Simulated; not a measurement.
# HfO2, r2SCAN with spin-orbit coupling: a self-consistent calculation at fixed positions

Program: an electronic-structure code (development build), plane waves with its own PAW datasets. The cell matches entry 9009016 of the Crystallography Open Database, at 1.022 times its volume per atom.

## Input

Lengths are in Å, energies in eV and positions fractional. Keys for the starting density, mixing and convergence are left out.

```yaml
crystal:
  lattice:
    - [0.0, 2.575674, 2.575674]
    - [2.575674, 0.0, 2.575674]
    - [2.575674, 2.575674, 0.0]
  atoms:
    - { symbol: Hf, position: [0.0, 0.0, 0.0] }
    - { symbol: O, position: [0.25, 0.25, 0.25] }
    - { symbol: O, position: [0.75, 0.75, 0.75] }
kpoints:
  mp_grid: { grid: [6, 6, 6], shift: [0.0, 0.0, 0.0] }
magnetization:
  noncollinear: true
  spin_orbit: true
scf:
  occupations: { method: fermi_dirac, width: 0.0403 }
hamiltonian:
  pseudopotentials: { kind: paw_fr }
  xc: r2scan
basis:
  ecutwfc: 500
```

## Result

- Free energy: -16850.5013 eV per cell, -5616.8338 eV per atom (its zero depends on the PAW datasets)
- Energy extrapolated to zero smearing: -16850.5013 eV per cell
- Valence electrons: 38
- k-points at the start of the run: 16
- Spin: spinor wavefunctions, with every site's spin moment under 0.01 μB

Electrons near each atom are the smooth valence density's integral over a sphere (radii in Å: Hf 1.40, O 0.95). The spheres may overlap, only waves up to 11 Å⁻¹ are summed, and the values aren't ionic charges.

| Atom | Electrons |
|---|---|
| Hf 1 | 23.92 |
| O 2 | 5.82 |
| O 3 | 5.82 |

Long-wave Fourier components of the smooth valence density, as its integral over the cell times exp(-iG·r), in electrons:

| h k l | d, Å | Re | Im |
|---|---|---|---|
| 0 0 1 | 2.974 | 17.2 | 0.00 |
| 0 1 0 | 2.974 | 17.2 | 0.00 |
| 1 0 0 | 2.974 | 17.2 | 0.00 |
| 1 1 1 | 2.974 | 17.2 | 0.00 |
| 0 1 1 | 2.576 | 7.33 | 0.00 |
| 1 0 1 | 2.576 | 7.33 | 0.00 |
| 1 1 0 | 2.576 | 7.33 | 0.00 |
| 1 2 1 | 1.821 | 16.1 | 0.00 |
| 2 1 1 | 1.821 | 16.1 | 0.00 |
| 0 1 -1 | 1.821 | 16.1 | 0.00 |
| 1 0 -1 | 1.821 | 16.1 | 0.00 |
| 1 1 2 | 1.821 | 16.1 | 0.00 |
| 1 -1 0 | 1.821 | 16.1 | 0.00 |
| 0 1 2 | 1.553 | 8.38 | 0.00 |

This state isn't known to be the ground state.
